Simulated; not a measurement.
# Tl4Ta2Sr2S8, r2SCAN: a self-consistent calculation at fixed positions

Program: an electronic-structure code (development build), plane waves with its own PAW datasets. The cell is a known structure type with other elements put in, at an estimated volume. It was generated, and needn't be a real material.

## Input

Lengths are in Å, energies in eV and positions fractional. Keys for the starting density, mixing and convergence are left out.

```yaml
crystal:
  lattice:
    - [0.0, 8.244227, 0.0]
    - [7.75236, -4.122114, 0.0]
    - [2.219021, 0.0, -6.348962]
  atoms:
    - { symbol: Tl, position: [0.62371, 0.49846, 0.76947] }
    - { symbol: Tl, position: [0.12525, 0.50154, 0.73053] }
    - { symbol: Tl, position: [0.37629, 0.50154, 0.23053] }
    - { symbol: Tl, position: [0.87475, 0.49846, 0.26947] }
    - { symbol: Ta, position: [0.62321, 0.0, 0.75] }
    - { symbol: Ta, position: [0.37679, 0.0, 0.25] }
    - { symbol: Sr, position: [0.12089, 0.0, 0.75] }
    - { symbol: Sr, position: [0.87911, 0.0, 0.25] }
    - { symbol: S, position: [0.1977, 0.1916, 0.9972] }
    - { symbol: S, position: [0.0061, 0.8084, 0.5028] }
    - { symbol: S, position: [0.8023, 0.8084, 0.0028] }
    - { symbol: S, position: [0.9939, 0.1916, 0.4972] }
    - { symbol: S, position: [0.4434, 0.2138, 0.5362] }
    - { symbol: S, position: [0.2296, 0.7862, 0.9638] }
    - { symbol: S, position: [0.5566, 0.7862, 0.4638] }
    - { symbol: S, position: [0.7704, 0.2138, 0.0362] }
kpoints:
  mp_grid: { grid: [3, 3, 3], shift: [0.0, 0.5, 0.5] }
magnetization:
  spin_polarized: false
scf:
  occupations: { method: cold, width: 0.0614 }
  lower_state_search: "off"
hamiltonian:
  pseudopotentials: { kind: paw }
  xc: r2scan
basis:
  ecutwfc: 500
```

## Result

- Free energy: -80084.6304 eV per cell, -5005.2894 eV per atom (its zero depends on the PAW datasets)
- Energy extrapolated to zero smearing: -80084.6284 eV per cell
- Valence electrons: 146
- k-points at the start of the run: 10
- Spin: not polarised

Electrons near each atom are the smooth valence density's integral over a sphere (radii in Å: Tl 1.40, Ta 1.40, Sr 1.40, S 1.32). The spheres may overlap, only waves up to 11 Å⁻¹ are summed, and the values aren't ionic charges.

| Atom | Electrons |
|---|---|
| Tl 1 | 11.16 |
| Tl 2 | 11.16 |
| Tl 3 | 11.16 |
| Tl 4 | 11.16 |
| Ta 5 | 10.45 |
| Ta 6 | 10.45 |
| Sr 7 | 8.53 |
| Sr 8 | 8.53 |
| S 9 | 5.34 |
| S 10 | 5.34 |
| S 11 | 5.34 |
| S 12 | 5.34 |
| S 13 | 5.25 |
| S 14 | 5.25 |
| S 15 | 5.25 |
| S 16 | 5.25 |

Long-wave Fourier components of the smooth valence density, as its integral over the cell times exp(-iG·r), in electrons:

| h k l | d, Å | Re | Im |
|---|---|---|---|
| 0 1 0 | 7.318 | 6.18 | 0.00 |
| 1 0 0 | 7.183 | 1.71 | 0.00 |
| 1 -1 0 | 7.183 | 1.71 | 0.00 |
| 1 -1 -1 | 5.193 | 0.68 | 0.00 |
| 1 0 1 | 5.193 | -0.68 | 0.00 |
| 1 0 -1 | 4.415 | 0.06 | 0.00 |
| 1 -1 1 | 4.415 | -0.06 | 0.00 |
| 1 1 0 | 4.199 | -1.98 | 0.00 |
| 1 -2 0 | 4.199 | -1.98 | 0.00 |
| 2 -1 0 | 4.122 | -1.98 | 0.00 |
| 1 1 1 | 4.075 | 0.91 | 0.00 |
| 1 -2 -1 | 4.075 | -0.91 | 0.00 |
| 0 2 0 | 3.659 | 37.2 | 0.00 |
| 2 0 0 | 3.592 | 1.04 | 0.00 |

This state isn't known to be the ground state.
